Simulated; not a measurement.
# Cl6Sc2Cs, PBE: a self-consistent calculation at fixed positions

Program: an electronic-structure code (development build), plane waves with its own PAW datasets. The cell is a crystal's, with a point defect. It was generated, and needn't be a real material.

## Input

Lengths are in Å, energies in eV and positions fractional. Keys for the starting density, mixing and convergence are left out.

```yaml
crystal:
  lattice:
    - [7.321904, 0.002065, 0.024999]
    - [-3.659163, 6.409656, -0.039778]
    - [0.02056, -0.025906, 6.041756]
  atoms:
    - { symbol: Cl, position: [0.161299, 0.842679, 0.243747] }
    - { symbol: Cl, position: [0.318818, 0.179154, 0.754086] }
    - { symbol: Cl, position: [0.150456, 0.335914, 0.251999] }
    - { symbol: Cl, position: [0.838108, 0.164425, 0.75337] }
    - { symbol: Cl, position: [0.69045, 0.833028, 0.246977] }
    - { symbol: Cl, position: [0.842602, 0.688263, 0.774557] }
    - { symbol: Sc, position: [0.017096, 0.008707, 0.986866] }
    - { symbol: Sc, position: [0.008069, 0.002484, 0.500676] }
    - { symbol: Cs, position: [0.675616, 0.346967, 0.244863] }
kpoints:
  mp_grid: { grid: [3, 3, 3], shift: [0.0, 0.0, 0.5] }
magnetization:
  spin_polarized: false
scf:
  occupations: { method: fermi_dirac, width: 0.0316 }
  lower_state_search: "off"
hamiltonian:
  pseudopotentials: { kind: paw }
  xc: pbe
basis:
  ecutwfc: 420
```

## Result

- Free energy: -16437.9658 eV per cell, -1826.4406 eV per atom (its zero depends on the PAW datasets)
- Energy extrapolated to zero smearing: -16437.9556 eV per cell
- Valence electrons: 73
- k-points at the start of the run: 14
- Spin: not polarised

Electrons near each atom are the smooth valence density's integral over a sphere (radii in Å: Cl 1.28, Sc 1.40, Cs 1.40). The spheres may overlap, only waves up to 11 Å⁻¹ are summed, and the values aren't ionic charges.

| Atom | Electrons |
|---|---|
| Cl 1 | 6.25 |
| Cl 2 | 6.29 |
| Cl 3 | 6.22 |
| Cl 4 | 6.24 |
| Cl 5 | 6.24 |
| Cl 6 | 6.26 |
| Sc 7 | 9.73 |
| Sc 8 | 9.60 |
| Cs 9 | 6.68 |

Long-wave Fourier components of the smooth valence density, as its integral over the cell times exp(-iG·r), in electrons:

| h k l | d, Å | Re | Im |
|---|---|---|---|
| 0 1 0 | 6.410 | 21.4 | -6.08 |
| 1 0 0 | 6.360 | 24.1 | 4.82 |
| 1 -1 0 | 6.356 | 23.6 | -6.07 |
| 0 0 1 | 6.042 | 1.67 | -5.78 |
| 0 1 -1 | 4.415 | -4.55 | -3.45 |
| 1 -1 1 | 4.402 | 3.42 | 2.65 |
| 1 0 1 | 4.384 | -2.60 | 2.81 |
| 0 1 1 | 4.378 | 4.31 | 4.19 |
| 1 0 -1 | 4.377 | 3.31 | -2.20 |
| 1 -1 -1 | 4.357 | -2.72 | -4.86 |
| 1 1 0 | 3.692 | 9.91 | -1.38 |
| 1 -2 0 | 3.690 | 9.89 | -1.23 |
| 2 -1 0 | 3.661 | 10.1 | -0.93 |
| 0 2 0 | 3.205 | -0.07 | 3.45 |

This state isn't known to be the ground state.
